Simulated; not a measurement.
# Mo6Sn2, HSE06: a self-consistent calculation at fixed positions

Program: an electronic-structure code (development build), plane waves with its own PAW datasets. The cell is strained, with displaced atoms. It was generated, and needn't be a real material.

## Input

Lengths are in Å, energies in eV and positions fractional. Keys for the starting density, mixing and convergence are left out.

```yaml
crystal:
  lattice:
    - [4.791266, 0.077087, -0.093115]
    - [0.077087, 5.221584, 0.017686]
    - [-0.093115, 0.017686, 4.837113]
  atoms:
    - { symbol: Mo, position: [0.251155, 0.999182, 0.51723] }
    - { symbol: Mo, position: [0.511603, 0.755106, 0.996319] }
    - { symbol: Mo, position: [0.740787, 0.017052, 0.512273] }
    - { symbol: Mo, position: [0.488749, 0.264044, 0.998917] }
    - { symbol: Mo, position: [0.996024, 0.511228, 0.74986] }
    - { symbol: Mo, position: [0.977515, 0.493812, 0.259118] }
    - { symbol: Sn, position: [0.024701, 0.992256, 0.997906] }
    - { symbol: Sn, position: [0.523748, 0.498412, 0.507353] }
kpoints:
  mp_grid: { grid: [3, 2, 3], shift: [0, 0, 0] }
magnetization:
  spin_polarized: false
scf:
  occupations: { method: fermi_dirac, width: 0.0115 }
hamiltonian:
  pseudopotentials: { kind: paw }
  xc: hse06
basis:
  ecutwfc: 420
```

## Result

The hybrid ran on the mesh above. Its free energy and density were then corrected to a 4×4×4 mesh, by adding the change that a PBE run showed between the two meshes.

- Free energy: -41801.5707 eV per cell, -5225.1963 eV per atom (its zero depends on the PAW datasets)
- Valence electrons: 112
- k-points at the start of the run: 10
- Spin: not polarised

Electrons near each atom are the smooth valence density's integral over a sphere (radii in Å: Mo 1.40, Sn 1.40). The spheres may overlap, only waves up to 11 Å⁻¹ are summed, and the values aren't ionic charges.

| Atom | Electrons |
|---|---|
| Mo 1 | 13.15 |
| Mo 2 | 13.00 |
| Mo 3 | 13.14 |
| Mo 4 | 12.98 |
| Mo 5 | 13.16 |
| Mo 6 | 13.12 |
| Sn 7 | 12.95 |
| Sn 8 | 13.03 |

Long-wave Fourier components of the smooth valence density, as its integral over the cell times exp(-iG·r), in electrons:

| h k l | d, Å | Re | Im |
|---|---|---|---|
| 0 1 0 | 5.220 | -0.68 | -0.32 |
| 0 0 1 | 4.834 | -0.54 | 3.05 |
| 1 0 0 | 4.787 | -0.80 | 1.77 |
| 1 1 0 | 3.584 | 0.14 | -3.52 |
| 0 1 1 | 3.561 | -0.42 | 2.92 |
| 0 1 -1 | 3.533 | 1.75 | 0.14 |
| 1 -1 0 | 3.475 | 0.54 | -5.13 |
| 1 0 -1 | 3.470 | -0.82 | -2.34 |
| 1 0 1 | 3.337 | 1.75 | -3.28 |
| 1 1 -1 | 2.912 | 0.78 | 0.02 |
| 1 -1 -1 | 2.867 | 3.05 | -0.48 |
| 1 1 1 | 2.847 | -1.71 | 0.69 |
| 1 -1 1 | 2.778 | 3.21 | 0.21 |
| 0 2 0 | 2.610 | 27.5 | 0.67 |

This state isn't known to be the ground state.
